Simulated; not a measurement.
# TmS2Nd, PBEsol: a self-consistent calculation at fixed positions

Program: an electronic-structure code (development build), plane waves with its own PAW datasets. The cell is a known structure type with other elements put in, at an estimated volume. It was generated, and needn't be a real material.

## Input

Lengths are in Å, energies in eV and positions fractional. Keys for the starting density, mixing and convergence are left out.

```yaml
crystal:
  lattice:
    - [4.064744, 0.0, 0.0]
    - [-2.032372, 3.520173, 0.0]
    - [-2.032372, 1.173387, 6.839584]
  atoms:
    - { symbol: Tm, position: [0.0, 0.0, 0.0] }
    - { symbol: S, position: [0.25731, 0.74269, 0.77193] }
    - { symbol: S, position: [0.74269, 0.25731, 0.22807] }
    - { symbol: Nd, position: [0.5, 0.5, 0.5] }
kpoints:
  mp_grid: { grid: [5, 5, 3], shift: [0.0, 0.0, 0.0] }
magnetization:
  spin_polarized: false
scf:
  occupations: { method: fermi_dirac }
  lower_state_search: "off"
hamiltonian:
  pseudopotentials: { kind: paw }
  xc: pbesol
basis:
  ecutwfc: 420
```

## Result

- Free energy: -21807.8833 eV per cell, -5451.9708 eV per atom (its zero depends on the PAW datasets)
- Energy extrapolated to zero smearing: -21807.3990 eV per cell
- Valence electrons: 49
- k-points at the start of the run: 24
- Spin: not polarised

Electrons near each atom are the smooth valence density's integral over a sphere (radii in Å: Tm 1.40, S 1.32, Nd 1.40). The spheres may overlap, only waves up to 11 Å⁻¹ are summed, and the values aren't ionic charges.

| Atom | Electrons |
|---|---|
| Tm 1 | 20.89 |
| S 2 | 5.34 |
| S 3 | 5.34 |
| Nd 4 | 11.49 |

Long-wave Fourier components of the smooth valence density, as its integral over the cell times exp(-iG·r), in electrons:

| h k l | d, Å | Re | Im |
|---|---|---|---|
| 0 0 1 | 6.840 | 10.6 | 0.00 |
| 0 1 0 | 3.470 | 9.02 | 0.00 |
| 1 0 0 | 3.470 | 9.02 | 0.00 |
| 1 -1 -1 | 3.470 | 9.02 | 0.00 |
| 0 0 2 | 3.420 | 18.3 | 0.00 |
| 0 1 1 | 3.330 | 17.9 | 0.00 |
| 1 0 -1 | 3.330 | 17.9 | 0.00 |
| 1 -1 0 | 3.330 | 17.9 | 0.00 |
| 0 1 -1 | 2.902 | 26.7 | 0.00 |
| 1 0 1 | 2.902 | 26.7 | 0.00 |
| 1 -1 -2 | 2.902 | 26.7 | 0.00 |
| 0 1 2 | 2.672 | 8.16 | 0.00 |
| 1 0 -2 | 2.672 | 8.16 | 0.00 |
| 1 -1 1 | 2.672 | 8.16 | 0.00 |

This state isn't known to be the ground state.
